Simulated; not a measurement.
# WO3Cl, a composed functional: a self-consistent calculation at fixed positions

Program: an electronic-structure code (development build), plane waves with its own PAW datasets. The system is an isolated atom, molecule or cluster in a periodic box.

## Input

Lengths are in Å, energies in eV and positions fractional. Keys for the starting density, mixing and convergence are left out.

```yaml
crystal:
  lattice:
    - [13.77855, 0.0, 0.0]
    - [0.0, 13.77855, 0.0]
    - [0.0, 0.0, 13.77855]
  atoms:
    - { symbol: W, position: [0.5, 0.5, 0.5] }
    - { symbol: O, position: [0.648029324, 0.5, 0.5] }
    - { symbol: O, position: [0.5, 0.648029324, 0.5] }
    - { symbol: O, position: [0.351970676, 0.5, 0.5] }
    - { symbol: Cl, position: [0.5, 0.306585442, 0.5] }
kpoints:
  mp_grid: { grid: [1, 1, 1], shift: [0, 0, 0] }
magnetization:
  spin_polarized: false
scf:
  occupations: { method: fermi_dirac }
hamiltonian:
  pseudopotentials: { kind: paw }
  xc:
    exchange: pbe
    correlation: pbe
    exx: { coeff: 0.106, omega: 0.249 }
basis:
  ecutwfc: 420
```

## Result

- Free energy: -13156.6710 eV per cell, -2631.3342 eV per atom (its zero depends on the PAW datasets)
- Valence electrons: 39
- k-points at the start of the run: 1
- Spin: not polarised

Electrons near each atom are the smooth valence density's integral over a sphere (radii in Å: W 1.40, O 0.95, Cl 1.28). The spheres may overlap, only waves up to 11 Å⁻¹ are summed, and the values aren't ionic charges.

| Atom | Electrons |
|---|---|
| W 1 | 11.93 |
| O 2 | 5.37 |
| O 3 | 5.32 |
| O 4 | 5.37 |
| Cl 5 | 6.03 |

Long-wave Fourier components of the smooth valence density, as its integral over the cell times exp(-iG·r), in electrons:

| h k l | d, Å | Re | Im |
|---|---|---|---|
| 0 0 1 | 13.779 | -38.0 | 0.00 |
| 0 1 0 | 13.779 | -31.0 | -1.57 |
| 1 0 0 | 13.779 | -32.9 | 0.00 |
| 0 1 1 | 9.743 | 30.3 | 1.43 |
| 0 1 -1 | 9.743 | 30.3 | 1.43 |
| 1 0 1 | 9.743 | 32.1 | 0.00 |
| 1 0 -1 | 9.743 | 32.1 | 0.00 |
| 1 1 0 | 9.743 | 25.3 | 1.43 |
| 1 -1 0 | 9.743 | 25.3 | -1.43 |
| 1 1 1 | 7.955 | -24.7 | -1.29 |
| 1 1 -1 | 7.955 | -24.7 | -1.29 |
| 1 -1 1 | 7.955 | -24.7 | 1.29 |
| 1 -1 -1 | 7.955 | -24.7 | 1.29 |
| 0 0 2 | 6.889 | 35.3 | 0.00 |

This state isn't known to be the ground state.
